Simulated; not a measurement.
# I6Cs2Te, a composed functional: a self-consistent calculation at fixed positions

Program: an electronic-structure code (development build), plane waves with its own PAW datasets. The cell matches entry 1534979 of the Crystallography Open Database, at 0.982 times its volume per atom.

## Input

Lengths are in Å, energies in eV and positions fractional. Keys for the starting density, mixing and convergence are left out.

```yaml
crystal:
  lattice:
    - [0.0, 5.814985, 5.814985]
    - [5.814985, 0.0, 5.814985]
    - [5.814985, 5.814985, 0.0]
  atoms:
    - { symbol: I, position: [0.75, 0.25, 0.25] }
    - { symbol: I, position: [0.25, 0.75, 0.25] }
    - { symbol: I, position: [0.25, 0.75, 0.75] }
    - { symbol: I, position: [0.75, 0.25, 0.75] }
    - { symbol: I, position: [0.25, 0.25, 0.75] }
    - { symbol: I, position: [0.75, 0.75, 0.25] }
    - { symbol: Cs, position: [0.25, 0.25, 0.25] }
    - { symbol: Cs, position: [0.75, 0.75, 0.75] }
    - { symbol: Te, position: [0.0, 0.0, 0.0] }
kpoints:
  mp_grid: { grid: [3, 3, 3], shift: [0.0, 0.0, 0.0] }
magnetization:
  spin_polarized: false
scf:
  occupations: { method: methfessel_paxton, width: 0.0203 }
  lower_state_search: "off"
hamiltonian:
  pseudopotentials: { kind: paw }
  xc: { exchange: r2scan, correlation: pbesol }
basis:
  ecutwfc: 500
```

## Result

- Free energy: -63631.5913 eV per cell, -7070.1768 eV per atom (its zero depends on the PAW datasets)
- Energy extrapolated to zero smearing: -63631.5913 eV per cell
- Valence electrons: 136
- k-points at the start of the run: 4
- Spin: not polarised

Electrons near each atom are the smooth valence density's integral over a sphere (radii in Å: I 1.40, Cs 1.40, Te 1.40). The spheres may overlap, only waves up to 11 Å⁻¹ are summed, and the values aren't ionic charges.

| Atom | Electrons |
|---|---|
| I 1 | 15.11 |
| I 2 | 15.11 |
| I 3 | 15.11 |
| I 4 | 15.11 |
| I 5 | 15.11 |
| I 6 | 15.11 |
| Cs 7 | 6.69 |
| Cs 8 | 6.69 |
| Te 9 | 13.84 |

Long-wave Fourier components of the smooth valence density, as its integral over the cell times exp(-iG·r), in electrons:

| h k l | d, Å | Re | Im |
|---|---|---|---|
| 0 0 1 | 6.715 | 13.9 | 0.00 |
| 0 1 0 | 6.715 | 13.9 | 0.00 |
| 1 0 0 | 6.715 | 13.9 | 0.00 |
| 1 1 1 | 6.715 | 13.9 | 0.00 |
| 0 1 1 | 5.815 | 29.6 | 0.00 |
| 1 0 1 | 5.815 | 29.6 | 0.00 |
| 1 1 0 | 5.815 | 29.6 | 0.00 |
| 0 1 -1 | 4.112 | -4.41 | 0.00 |
| 1 0 -1 | 4.112 | -4.41 | 0.00 |
| 1 1 2 | 4.112 | -4.41 | 0.00 |
| 1 2 1 | 4.112 | -4.41 | 0.00 |
| 1 -1 0 | 4.112 | -4.41 | 0.00 |
| 2 1 1 | 4.112 | -4.41 | 0.00 |
| 0 1 2 | 3.507 | 10.4 | 0.00 |

This state isn't known to be the ground state.
